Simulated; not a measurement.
# Pb2Ag2P2Se6, PBE with spin-orbit coupling: a self-consistent calculation at fixed positions

Program: an electronic-structure code (development build), plane waves with its own PAW datasets. The cell is a known structure type with other elements put in, at an estimated volume. It was generated, and needn't be a real material.

## Input

Lengths are in Å, energies in eV and positions fractional. Keys for the starting density, mixing and convergence are left out.

```yaml
crystal:
  lattice:
    - [6.219127, 3.641799, 0.0]
    - [6.219127, -3.641799, 0.0]
    - [-1.968013, -3.641799, -7.310603]
  atoms:
    - { symbol: Pb, position: [0.0527, 0.28499, 0.76771] }
    - { symbol: Pb, position: [0.9473, 0.71501, 0.23229] }
    - { symbol: Ag, position: [0.2386, 0.7614, 0.0] }
    - { symbol: Ag, position: [0.7614, 0.2386, 0.0] }
    - { symbol: P, position: [0.3787, 0.0303, 0.3484] }
    - { symbol: P, position: [0.6213, 0.9697, 0.6516] }
    - { symbol: Se, position: [0.42261, 0.2355, 0.18711] }
    - { symbol: Se, position: [0.57739, 0.7645, 0.81289] }
    - { symbol: Se, position: [0.99352, 0.80697, 0.67271] }
    - { symbol: Se, position: [0.52032, 0.67919, 0.32729] }
    - { symbol: Se, position: [0.00648, 0.19303, 0.32729] }
    - { symbol: Se, position: [0.47968, 0.32081, 0.67271] }
kpoints:
  mp_grid: { grid: [4, 3, 3], shift: [0.0, 0.5, 0.0] }
magnetization:
  noncollinear: true
  spin_orbit: true
scf:
  occupations: { method: fermi_dirac }
hamiltonian:
  pseudopotentials: { kind: paw_fr }
  xc: pbe
basis:
  ecutwfc: 420
```

## Result

- Free energy: -73403.5009 eV per cell, -6116.9584 eV per atom (its zero depends on the PAW datasets)
- Energy extrapolated to zero smearing: -73403.3993 eV per cell
- Valence electrons: 172
- k-points at the start of the run: 19
- Spin: spinor wavefunctions, with every site's spin moment under 0.01 μB

Electrons near each atom are the smooth valence density's integral over a sphere (radii in Å: Pb 1.40, Ag 1.40, P 1.39, Se 1.40). The spheres may overlap, only waves up to 11 Å⁻¹ are summed, and the values aren't ionic charges.

| Atom | Electrons |
|---|---|
| Pb 1 | 11.82 |
| Pb 2 | 11.82 |
| Ag 3 | 18.06 |
| Ag 4 | 18.06 |
| P 5 | 4.90 |
| P 6 | 4.90 |
| Se 7 | 14.99 |
| Se 8 | 14.99 |
| Se 9 | 15.05 |
| Se 10 | 15.05 |
| Se 11 | 15.05 |
| Se 12 | 15.05 |

Long-wave Fourier components of the smooth valence density, as its integral over the cell times exp(-iG·r), in electrons:

| h k l | d, Å | Re | Im |
|---|---|---|---|
| 0 0 1 | 7.311 | 16.8 | 0.00 |
| 0 1 0 | 6.030 | 5.13 | 0.00 |
| 1 0 -1 | 6.030 | 5.13 | 0.00 |
| 1 1 0 | 6.005 | 17.6 | 0.00 |
| 0 1 1 | 5.470 | -6.18 | 0.00 |
| 1 0 0 | 5.470 | -6.17 | 0.00 |
| 1 1 -1 | 5.376 | 30.7 | 0.00 |
| 1 1 1 | 4.142 | 9.49 | 0.00 |
| 0 1 -1 | 4.117 | 6.89 | 0.00 |
| 1 0 -2 | 4.117 | 6.89 | 0.00 |
| 0 0 2 | 3.655 | -34.8 | 0.00 |
| 1 -1 -1 | 3.642 | -30.1 | 0.00 |
| 1 0 1 | 3.609 | -7.99 | 0.00 |
| 0 1 2 | 3.609 | -7.99 | 0.00 |

This state isn't known to be the ground state.
